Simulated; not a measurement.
# La3Br3Cu, a composed functional +U: a self-consistent calculation at fixed positions

Program: an electronic-structure code (development build), plane waves with its own PAW datasets. The cell is a known structure type with other elements put in, at an estimated volume. It was generated, and needn't be a real material.

## Input

Lengths are in Å, energies in eV and positions fractional. Keys for the starting density, mixing and convergence are left out.

```yaml
crystal:
  lattice:
    - [5.99556997, 0.0, 0.0]
    - [0.0, 5.99556997, 0.0]
    - [0.0, 0.0, 5.99556997]
  atoms:
    - { symbol: La, position: [0.5, 0.5, 0.0] }
    - { symbol: La, position: [0.0, 0.5, 0.5] }
    - { symbol: La, position: [0.5, 0.0, 0.5] }
    - { symbol: Br, position: [0.5, 0.0, 0.0] }
    - { symbol: Br, position: [0.0, 0.5, 0.0] }
    - { symbol: Br, position: [0.0, 0.0, 0.5] }
    - { symbol: Cu, position: [0.5, 0.5, 0.5] }
kpoints:
  mp_grid: { grid: [3, 3, 3], shift: [0.0, 0.0, 0.0] }
magnetization:
  spin_polarized: false
scf:
  occupations: { method: fermi_dirac }
  lower_state_search: "off"
hamiltonian:
  pseudopotentials: { kind: paw }
  xc: { exchange: { slater: 0.42, rpbe: 0.58 }, correlation: pbe }
  hubbard: { projectors: atomic, sites: [{ species: Cu, l: d, u_eff: 6.38 }] }
basis:
  ecutwfc: 420
```

## Result

- Free energy: -33257.2232 eV per cell, -4751.0319 eV per atom (its zero depends on the PAW datasets)
- Energy extrapolated to zero smearing: -33257.1125 eV per cell
- Valence electrons: 73
- k-points at the start of the run: 4
- Spin: not polarised

Electrons near each atom are the smooth valence density's integral over a sphere (radii in Å: La 1.40, Br 1.40, Cu 1.40). The spheres may overlap, only waves up to 11 Å⁻¹ are summed, and the values aren't ionic charges.

| Atom | Electrons |
|---|---|
| La 1 | 8.21 |
| La 2 | 8.21 |
| La 3 | 8.21 |
| Br 4 | 6.17 |
| Br 5 | 6.17 |
| Br 6 | 6.17 |
| Cu 7 | 18.58 |

Eigenvalues of the Hubbard occupation matrices (for one spin):

- Cu 7 3d: 0.99 0.99 0.99 0.99 0.99

Long-wave Fourier components of the smooth valence density, as its integral over the cell times exp(-iG·r), in electrons:

| h k l | d, Å | Re | Im |
|---|---|---|---|
| 0 0 1 | 5.996 | -20.5 | 0.00 |
| 0 1 0 | 5.996 | -20.5 | 0.00 |
| 1 0 0 | 5.996 | -20.5 | 0.00 |
| 0 1 1 | 4.239 | 5.96 | 0.00 |
| 0 1 -1 | 4.239 | 5.96 | 0.00 |
| 1 0 1 | 4.239 | 5.96 | 0.00 |
| 1 0 -1 | 4.239 | 5.96 | 0.00 |
| 1 1 0 | 4.239 | 5.96 | 0.00 |
| 1 -1 0 | 4.239 | 5.96 | 0.00 |
| 1 1 1 | 3.462 | -11.4 | 0.00 |
| 1 1 -1 | 3.462 | -11.4 | 0.00 |
| 1 -1 1 | 3.462 | -11.4 | 0.00 |
| 1 -1 -1 | 3.462 | -11.4 | 0.00 |
| 0 0 2 | 2.998 | 35.0 | 0.00 |

This state isn't known to be the ground state.
